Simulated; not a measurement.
# Cl2Er2O2, r2SCAN with spin-orbit coupling: a self-consistent calculation at fixed positions

Program: an electronic-structure code (development build), plane waves with its own PAW datasets. The cell is a known structure type with other elements put in, at an estimated volume. It was generated, and needn't be a real material.

## Input

Lengths are in Å, energies in eV and positions fractional. Keys for the starting density, mixing and convergence are left out.

```yaml
crystal:
  lattice:
    - [3.670078, 0.0, 0.0]
    - [0.0, 3.670078, 0.0]
    - [0.0, 0.0, 8.057356]
  atoms:
    - { symbol: Cl, position: [0.0, 0.5, 0.67] }
    - { symbol: Cl, position: [0.5, 0.0, 0.33] }
    - { symbol: Er, position: [0.0, 0.5, 0.133], spin: 3, spin_axis: [0.0, 0.0, 1.0] }
    - { symbol: Er, position: [0.5, 0.0, 0.867], spin: -3, spin_axis: [0.0, 0.0, 1.0] }
    - { symbol: O, position: [0.0, 0.0, 0.0] }
    - { symbol: O, position: [0.5, 0.5, 0.0] }
kpoints:
  mp_grid: { grid: [5, 5, 3], shift: [0.5, 0.5, 0.0] }
magnetization:
  noncollinear: true
  spin_orbit: true
scf:
  occupations: { method: gaussian, width: 0.0159 }
hamiltonian:
  pseudopotentials: { kind: paw_fr }
  xc: r2scan
basis:
  ecutwfc: 500
```

## Result

- Free energy: -27472.5214 eV per cell, -4578.7536 eV per atom (its zero depends on the PAW datasets)
- Energy extrapolated to zero smearing: -27472.5214 eV per cell
- Valence electrons: 70
- k-points at the start of the run: 13
- Spin: spinor wavefunctions
- Total spin moment of the cell: about (0.0, 0.0, 0.0) μB

Electrons near each atom are the smooth valence density's integral over a sphere (radii in Å: Cl 1.28, Er 1.40, O 0.95). The spheres may overlap, only waves up to 11 Å⁻¹ are summed, and the values aren't ionic charges. The spin moments are the program's own, under a smooth weight round each atom that overlaps its neighbours', so an atom can show some of a neighbour's spin and they needn't add up to the total.

| Atom | Electrons | Spin moment (x, y, z), μB |
|---|---|---|
| Cl 1 | 6.23 | 0.00, 0.00, 0.00 |
| Cl 2 | 6.23 | 0.00, 0.00, 0.00 |
| Er 3 | 20.17 | 0.00, 0.00, 2.85 |
| Er 4 | 20.17 | 0.00, 0.00, -2.85 |
| O 5 | 5.92 | 0.00, 0.00, 0.00 |
| O 6 | 5.92 | 0.00, 0.00, 0.00 |

Long-wave Fourier components of the smooth valence density, as its integral over the cell times exp(-iG·r), in electrons:

| h k l | d, Å | Re | Im |
|---|---|---|---|
| 0 0 1 | 8.057 | 32.7 | 0.00 |
| 0 0 2 | 4.029 | 2.06 | 0.00 |
| 0 1 1 | 3.340 | 0.00 | 15.6 |
| 0 1 -1 | 3.340 | 0.00 | -15.6 |
| 1 0 1 | 3.340 | 0.00 | -15.6 |
| 1 0 -1 | 3.340 | 0.00 | 15.6 |
| 0 1 2 | 2.713 | 0.00 | 31.8 |
| 0 1 -2 | 2.713 | 0.00 | -31.8 |
| 1 0 2 | 2.713 | 0.00 | -31.8 |
| 1 0 -2 | 2.713 | 0.00 | 31.8 |
| 0 0 3 | 2.686 | -7.30 | 0.00 |
| 1 1 0 | 2.595 | -23.2 | 0.00 |
| 1 -1 0 | 2.595 | -23.2 | 0.00 |
| 1 1 1 | 2.470 | -6.46 | 0.00 |

A later search on this cell and these settings reached a state 112 meV per atom lower, so the state above isn't the ground state. An open f shell has many self-consistent states, and a run often ends in a higher one.
